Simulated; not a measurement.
# Zn2Ni2, a composed functional: a self-consistent calculation at fixed positions

Program: an electronic-structure code (development build), plane waves with its own PAW datasets. The cell is a known structure type with other elements put in, at an estimated volume. It was generated, and needn't be a real material.

## Input

Lengths are in Å, energies in eV and positions fractional. Keys for the starting density, mixing and convergence are left out.

```yaml
crystal:
  lattice:
    - [3.766668, 0.0, 0.0]
    - [-1.883334, 3.262031, 0.0]
    - [0.0, 0.0, 4.710462]
  atoms:
    - { symbol: Zn, position: [0.3333, 0.6667, 0.25] }
    - { symbol: Zn, position: [0.6666, 0.3333, 0.75] }
    - { symbol: Ni, position: [0.0, 0.0, 0.0] }
    - { symbol: Ni, position: [0.0, 0.0, 0.5] }
kpoints:
  mp_grid: { grid: [6, 6, 4], shift: [0.0, 0.0, 0.0] }
magnetization:
  spin_polarized: false
scf:
  occupations: { method: fermi_dirac }
  lower_state_search: "off"
hamiltonian:
  pseudopotentials: { kind: paw }
  xc: { exchange: { slater: 0.59, pbe: 0.41 }, correlation: pbe }
basis:
  ecutwfc: 420
```

## Result

- Free energy: -18077.3189 eV per cell, -4519.3297 eV per atom (its zero depends on the PAW datasets)
- Energy extrapolated to zero smearing: -18077.2596 eV per cell
- Valence electrons: 60
- k-points at the start of the run: 39
- Spin: not polarised

Electrons near each atom are the smooth valence density's integral over a sphere (radii in Å: Zn 1.40, Ni 1.38). The spheres may overlap, only waves up to 11 Å⁻¹ are summed, and the values aren't ionic charges.

| Atom | Electrons |
|---|---|
| Zn 1 | 11.41 |
| Zn 2 | 11.41 |
| Ni 3 | 17.74 |
| Ni 4 | 17.74 |

Long-wave Fourier components of the smooth valence density, as its integral over the cell times exp(-iG·r), in electrons:

| h k l | d, Å | Re | Im |
|---|---|---|---|
| 0 1 0 | 3.262 | 19.5 | 0.00 |
| 1 0 0 | 3.262 | 19.4 | 0.00 |
| 1 -1 0 | 3.262 | 19.4 | 0.00 |
| 0 1 1 | 2.682 | 13.6 | 0.00 |
| 0 1 -1 | 2.682 | -13.6 | 0.00 |
| 1 0 1 | 2.682 | -13.6 | 0.00 |
| 1 0 -1 | 2.682 | 13.6 | 0.00 |
| 1 -1 1 | 2.682 | 13.6 | 0.00 |
| 1 -1 -1 | 2.682 | -13.6 | 0.00 |
| 0 0 2 | 2.355 | 9.08 | 0.00 |
| 0 1 2 | 1.909 | 26.2 | 0.00 |
| 0 1 -2 | 1.909 | 26.2 | 0.00 |
| 1 0 2 | 1.909 | 26.2 | 0.00 |
| 1 0 -2 | 1.909 | 26.2 | 0.00 |

This state isn't known to be the ground state.
